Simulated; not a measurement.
# Eu2F4, PBE +U: a self-consistent calculation at fixed positions

Program: an electronic-structure code (development build), plane waves with its own PAW datasets. The cell is a known structure type with other elements put in, at an estimated volume. It was generated, and needn't be a real material.

## Input

Lengths are in Å, energies in eV and positions fractional. Keys for the starting density, mixing and convergence are left out.

```yaml
crystal:
  lattice:
    - [2.95139275, 2.95139275, 0.0]
    - [-2.95139275, 2.95139275, 0.0]
    - [0.0, 0.0, 5.90278551]
  atoms:
    - { symbol: Eu, position: [0.0, 0.0, 0.0], spin: 7.0 }
    - { symbol: Eu, position: [0.5, 0.5, 0.5], spin: -7.0 }
    - { symbol: F, position: [0.5, 0.0, 0.25] }
    - { symbol: F, position: [0.0, 0.5, 0.75] }
    - { symbol: F, position: [0.5, 0.0, 0.75] }
    - { symbol: F, position: [0.0, 0.5, 0.25] }
kpoints:
  mp_grid: { grid: [4, 4, 3], shift: [0.0, 0.0, 0.0] }
magnetization:
  spin_polarized: true
scf:
  occupations: { method: fermi_dirac, width: 0.0215 }
hamiltonian:
  pseudopotentials: { kind: paw }
  xc: pbe
  hubbard:
    sites: [{ species: Eu, l: f, u_eff: 3.98 }]
    projectors: all-electron-ortho-atomic
basis:
  ecutwfc: 420
```

## Result

- Free energy: -20777.7359 eV per cell, -3462.9560 eV per atom (its zero depends on the PAW datasets)
- Energy extrapolated to zero smearing: -20777.7359 eV per cell
- Valence electrons: 62
- k-points at the start of the run: 12
- Spin: collinear
- Total spin moment of the cell: about 0.0 μB

Electrons near each atom are the smooth valence density's integral over a sphere (radii in Å: Eu 1.40, F 0.96). The spheres may overlap, only waves up to 11 Å⁻¹ are summed, and the values aren't ionic charges. The spin moments are the program's own, from other spheres that don't overlap.

| Atom | Electrons | Spin moment, μB |
|---|---|---|
| Eu 1 | 14.84 | 6.78 |
| Eu 2 | 14.84 | -6.78 |
| F 3 | 6.71 | 0.00 |
| F 4 | 6.71 | 0.00 |
| F 5 | 6.71 | 0.00 |
| F 6 | 6.71 | 0.00 |

Long-wave Fourier components of the smooth valence density, as its integral over the cell times exp(-iG·r), in electrons:

| h k l | d, Å | Re | Im |
|---|---|---|---|
| 0 1 1 | 3.408 | 21.9 | 0.00 |
| 0 1 -1 | 3.408 | 21.9 | 0.00 |
| 1 0 1 | 3.408 | 21.9 | 0.00 |
| 1 0 -1 | 3.408 | 21.9 | 0.00 |
| 0 0 2 | 2.951 | -2.56 | 0.00 |
| 1 1 0 | 2.951 | -2.56 | 0.00 |
| 1 -1 0 | 2.951 | -2.56 | 0.00 |
| 1 1 2 | 2.087 | 29.8 | 0.00 |
| 1 1 -2 | 2.087 | 29.8 | 0.00 |
| 1 -1 2 | 2.087 | 29.8 | 0.00 |
| 1 -1 -2 | 2.087 | 29.8 | 0.00 |
| 0 2 0 | 2.087 | 29.8 | 0.00 |
| 2 0 0 | 2.087 | 29.8 | 0.00 |
| 0 1 3 | 1.780 | 9.90 | 0.00 |

This state isn't known to be the ground state.
